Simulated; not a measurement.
# Cu4La4Mg2, r2SCAN: a self-consistent calculation at fixed positions

Program: an electronic-structure code (development build), plane waves with its own PAW datasets. The cell is a slab in vacuum. It was generated, and needn't be a real material.

## Input

Lengths are in Å, energies in eV and positions fractional. Keys for the starting density, mixing and convergence are left out.

```yaml
crystal:
  lattice:
    - [11.526606, 0.0, 0.0]
    - [0.154121, -4.024025, 0.0]
    - [0.0, 0.0, 16.175006]
  atoms:
    - { symbol: Cu, position: [0.816362, 0.977704, 0.052465] }
    - { symbol: Cu, position: [0.94348, 0.878574, 0.308213] }
    - { symbol: Cu, position: [0.04653, 0.941151, 0.045814] }
    - { symbol: Cu, position: [0.466024, 0.947121, 0.123186] }
    - { symbol: La, position: [0.605534, 0.422373, 0.030686] }
    - { symbol: La, position: [0.92937, 0.498847, 0.166505] }
    - { symbol: La, position: [0.266088, 0.46092, 0.04702] }
    - { symbol: La, position: [0.445785, 0.391789, 0.272149] }
    - { symbol: Mg, position: [0.669085, 0.879432, 0.221049] }
    - { symbol: Mg, position: [0.187498, 0.93642, 0.232595] }
kpoints:
  mp_grid: { grid: [2, 5, 1], shift: [0.5, 0.5, 0.0] }
magnetization:
  spin_polarized: false
scf:
  occupations: { method: cold, width: 0.0214 }
  lower_state_search: "off"
hamiltonian:
  pseudopotentials: { kind: paw }
  xc: r2scan
basis:
  ecutwfc: 500
```

## Result

- Free energy: -55430.6837 eV per cell, -5543.0684 eV per atom (its zero depends on the PAW datasets)
- Energy extrapolated to zero smearing: -55430.6829 eV per cell
- Valence electrons: 140
- k-points at the start of the run: 5
- Spin: not polarised

Electrons near each atom are the smooth valence density's integral over a sphere (radii in Å: Cu 1.40, La 1.40, Mg 1.40). The spheres may overlap, only waves up to 11 Å⁻¹ are summed, and the values aren't ionic charges.

| Atom | Electrons |
|---|---|
| Cu 1 | 18.34 |
| Cu 2 | 18.17 |
| Cu 3 | 18.27 |
| Cu 4 | 18.42 |
| La 5 | 8.12 |
| La 6 | 8.16 |
| La 7 | 8.09 |
| La 8 | 8.14 |
| Mg 9 | 8.78 |
| Mg 10 | 8.71 |

Long-wave Fourier components of the smooth valence density, as its integral over the cell times exp(-iG·r), in electrons:

| h k l | d, Å | Re | Im |
|---|---|---|---|
| 0 0 1 | 16.175 | 69.7 | -86.3 |
| 1 0 0 | 11.518 | 14.4 | 10.9 |
| 1 0 1 | 9.382 | 7.04 | -1.32 |
| 1 0 -1 | 9.382 | -3.75 | 12.2 |
| 0 0 2 | 8.088 | 1.30 | -47.0 |
| 1 0 2 | 6.619 | 6.34 | 13.6 |
| 1 0 -2 | 6.619 | 3.63 | -6.67 |
| 2 0 0 | 5.759 | 26.7 | 13.4 |
| 2 0 1 | 5.425 | 17.0 | -22.4 |
| 2 0 -1 | 5.425 | -7.91 | 20.1 |
| 0 0 3 | 5.392 | 23.5 | -20.1 |
| 1 0 3 | 4.883 | 31.1 | 5.53 |
| 1 0 -3 | 4.883 | 22.8 | 8.73 |
| 2 0 2 | 4.691 | -7.64 | -9.27 |

This state isn't known to be the ground state.
